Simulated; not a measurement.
# Al2F12Cs4, PBE: a self-consistent calculation at fixed positions

Program: an electronic-structure code (development build), plane waves with its own PAW datasets. The cell is a slab in vacuum. It was generated, and needn't be a real material.

## Input

Lengths are in Å, energies in eV and positions fractional. Keys for the starting density, mixing and convergence are left out.

```yaml
crystal:
  lattice:
    - [6.302407, 0.0, 0.0]
    - [-0.144818, 12.232186, 0.0]
    - [0.0, 0.0, 16.75591]
  atoms:
    - { symbol: Al, position: [0.736163, 0.194995, 0.074834] }
    - { symbol: Al, position: [0.22588, 0.628875, 0.18924] }
    - { symbol: F, position: [0.759243, 0.364263, 0.055022] }
    - { symbol: F, position: [0.234466, 0.76202, 0.189554] }
    - { symbol: F, position: [0.475332, 0.591905, 0.128473] }
    - { symbol: F, position: [0.963053, 0.021249, 0.271822] }
    - { symbol: F, position: [0.033254, 0.603032, 0.116093] }
    - { symbol: F, position: [0.510521, 0.992573, 0.26419] }
    - { symbol: F, position: [0.471129, 0.810588, 0.012144] }
    - { symbol: F, position: [0.961246, 0.21568, 0.161214] }
    - { symbol: F, position: [0.023286, 0.817702, 0.003455] }
    - { symbol: F, position: [0.513783, 0.210238, 0.150094] }
    - { symbol: F, position: [0.735708, 0.043703, 0.08498] }
    - { symbol: F, position: [0.183759, 0.468078, 0.209978] }
    - { symbol: Cs, position: [0.269938, 0.388649, 0.025552] }
    - { symbol: Cs, position: [0.731104, 0.810544, 0.160699] }
    - { symbol: Cs, position: [0.273105, 0.016137, 0.118887] }
    - { symbol: Cs, position: [0.76933, 0.432555, 0.233695] }
kpoints:
  mp_grid: { grid: [3, 2, 1], shift: [0.0, 0.5, 0.0] }
magnetization:
  spin_polarized: false
scf:
  occupations: { method: fermi_dirac }
  lower_state_search: "off"
hamiltonian:
  pseudopotentials: { kind: paw }
  xc: pbe
basis:
  ecutwfc: 420
```

## Result

- Free energy: -33464.9287 eV per cell, -1859.1627 eV per atom (its zero depends on the PAW datasets)
- Energy extrapolated to zero smearing: -33464.6671 eV per cell
- Valence electrons: 126
- k-points at the start of the run: 3
- Spin: not polarised

Electrons near each atom are the smooth valence density's integral over a sphere (radii in Å: Al 1.40, F 0.96, Cs 1.40). The spheres may overlap, only waves up to 11 Å⁻¹ are summed, and the values aren't ionic charges.

| Atom | Electrons |
|---|---|
| Al 1 | 2.34 |
| Al 2 | 3.81 |
| F 3 | 6.61 |
| F 4 | 6.76 |
| F 5 | 6.67 |
| F 6 | 6.44 |
| F 7 | 6.73 |
| F 8 | 6.48 |
| F 9 | 6.47 |
| F 10 | 6.62 |
| F 11 | 6.45 |
| F 12 | 6.66 |
| F 13 | 6.66 |
| F 14 | 6.66 |
| Cs 15 | 6.67 |
| Cs 16 | 6.68 |
| Cs 17 | 6.69 |
| Cs 18 | 6.69 |

Long-wave Fourier components of the smooth valence density, as its integral over the cell times exp(-iG·r), in electrons:

| h k l | d, Å | Re | Im |
|---|---|---|---|
| 0 0 1 | 16.756 | 70.8 | -81.9 |
| 0 1 0 | 12.232 | 4.06 | 3.04 |
| 0 1 1 | 9.880 | -3.49 | 0.61 |
| 0 1 -1 | 9.880 | -0.51 | 7.30 |
| 0 0 2 | 8.378 | -10.1 | -64.8 |
| 0 1 2 | 6.912 | -3.99 | 9.23 |
| 0 1 -2 | 6.912 | -1.15 | -1.23 |
| 1 0 0 | 6.302 | 1.14 | 0.18 |
| 0 2 0 | 6.116 | 6.77 | 8.82 |
| 1 0 1 | 5.899 | -0.21 | -2.76 |
| 1 0 -1 | 5.899 | -2.69 | 0.65 |
| 0 2 1 | 5.745 | -12.2 | -4.10 |
| 0 2 -1 | 5.745 | -4.80 | 20.8 |
| 1 -1 0 | 5.629 | -17.2 | 8.71 |

This state isn't known to be the ground state.
